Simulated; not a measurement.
# Cs2H2, PBE: a self-consistent calculation at fixed positions

Program: an electronic-structure code (development build), plane waves with its own PAW datasets. The cell is strained, with displaced atoms. It was generated, and needn't be a real material.

## Input

Lengths are in Å, energies in eV and positions fractional. Keys for the starting density, mixing and convergence are left out.

```yaml
crystal:
  lattice:
    - [-6.189099, 3.081216, 3.042232]
    - [3.215335, 0.063415, 3.220388]
    - [3.157341, 3.085391, 0.121409]
  atoms:
    - { symbol: Cs, position: [0.017704, 0.046002, 0.899615] }
    - { symbol: Cs, position: [0.50341, 0.456623, 0.583426] }
    - { symbol: H, position: [0.233564, 0.646536, 0.769375] }
    - { symbol: H, position: [0.749611, 0.208121, 0.205739] }
kpoints:
  mp_grid: { grid: [3, 5, 5], shift: [0.5, 0.0, 0.0] }
magnetization:
  spin_polarized: false
scf:
  occupations: { method: fermi_dirac }
  lower_state_search: "off"
hamiltonian:
  pseudopotentials: { kind: paw }
  xc: pbe
basis:
  ecutwfc: 420
```

## Result

- Free energy: -11373.6105 eV per cell, -2843.4026 eV per atom (its zero depends on the PAW datasets)
- Energy extrapolated to zero smearing: -11373.6105 eV per cell
- Valence electrons: 20
- k-points at the start of the run: 38
- Spin: not polarised

Electrons near each atom are the smooth valence density's integral over a sphere (radii in Å: Cs 1.40, H 0.66). The spheres may overlap, only waves up to 11 Å⁻¹ are summed, and the values aren't ionic charges.

| Atom | Electrons |
|---|---|
| Cs 1 | 6.70 |
| Cs 2 | 6.70 |
| H 3 | 0.61 |
| H 4 | 0.61 |

Long-wave Fourier components of the smooth valence density, as its integral over the cell times exp(-iG·r), in electrons:

| h k l | d, Å | Re | Im |
|---|---|---|---|
| 1 0 0 | 7.130 | 0.09 | -0.63 |
| 1 -1 -1 | 3.848 | -0.46 | -2.92 |
| 0 1 0 | 3.795 | -0.35 | -2.57 |
| 0 1 1 | 3.705 | 6.37 | -0.61 |
| 0 0 1 | 3.680 | 0.14 | 4.61 |
| 1 -1 0 | 3.605 | 6.15 | 0.29 |
| 2 0 0 | 3.565 | 6.00 | -1.23 |
| 1 0 -1 | 3.520 | 4.51 | -0.72 |
| 1 1 0 | 3.142 | 7.81 | 0.40 |
| 2 -1 -1 | 3.138 | 7.66 | -1.83 |
| 1 0 1 | 3.067 | 7.21 | 0.16 |
| 1 1 1 | 2.917 | -0.03 | 1.36 |
| 2 -1 0 | 2.843 | 0.26 | 0.93 |
| 2 0 -1 | 2.807 | -1.02 | -3.13 |

This state isn't known to be the ground state.
